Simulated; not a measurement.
# Cd2Te2, BLYP: a self-consistent calculation at fixed positions

Program: an electronic-structure code (development build), plane waves with its own PAW datasets. The cell is strained, with displaced atoms. It was generated, and needn't be a real material.

## Input

Lengths are in Å, energies in eV and positions fractional. Keys for the starting density, mixing and convergence are left out.

```yaml
crystal:
  lattice:
    - [-3.012096, 6.482806, 3.0793]
    - [3.194591, -0.002264, 3.266323]
    - [3.184878, 3.324069, 0.007449]
  atoms:
    - { symbol: Cd, position: [0.979046, 0.025429, 0.953204] }
    - { symbol: Cd, position: [0.513897, 0.52678, 0.922038] }
    - { symbol: Te, position: [0.152925, 0.382064, 0.207949] }
    - { symbol: Te, position: [0.637336, 0.841649, 0.206617] }
kpoints:
  mp_grid: { grid: [3, 5, 5], shift: [0.5, 0.5, 0.5] }
magnetization:
  spin_polarized: false
scf:
  occupations: { method: gaussian, width: 0.0296 }
  lower_state_search: "off"
hamiltonian:
  pseudopotentials: { kind: paw }
  xc: blyp
basis:
  ecutwfc: 420
```

## Result

- Free energy: -30535.6551 eV per cell, -7633.9138 eV per atom (its zero depends on the PAW datasets)
- Energy extrapolated to zero smearing: -30535.6551 eV per cell
- Valence electrons: 72
- k-points at the start of the run: 38
- Spin: not polarised

Electrons near each atom are the smooth valence density's integral over a sphere (radii in Å: Cd 1.40, Te 1.40). The spheres may overlap, only waves up to 11 Å⁻¹ are summed, and the values aren't ionic charges.

| Atom | Electrons |
|---|---|
| Cd 1 | 18.82 |
| Cd 2 | 18.85 |
| Te 3 | 14.22 |
| Te 4 | 14.32 |

Long-wave Fourier components of the smooth valence density, as its integral over the cell times exp(-iG·r), in electrons:

| h k l | d, Å | Re | Im |
|---|---|---|---|
| 1 0 0 | 7.213 | -1.16 | 3.11 |
| 1 0 1 | 3.981 | -1.13 | 1.07 |
| 0 1 0 | 3.930 | -2.19 | 2.01 |
| 0 1 1 | 3.863 | 1.91 | -0.12 |
| 1 -1 0 | 3.750 | 34.4 | 27.4 |
| 1 1 1 | 3.748 | 24.6 | 29.0 |
| 0 0 1 | 3.732 | 33.9 | -9.94 |
| 2 0 0 | 3.606 | 23.7 | -19.7 |
| 2 0 1 | 3.282 | 5.38 | 11.6 |
| 1 1 0 | 3.214 | 7.99 | -3.07 |
| 1 -1 -1 | 3.142 | 9.24 | 3.44 |
| 2 1 1 | 2.965 | 2.32 | 0.52 |
| 2 -1 0 | 2.937 | -1.44 | 6.03 |
| 1 0 -1 | 2.900 | 2.23 | 4.31 |

This state isn't known to be the ground state.
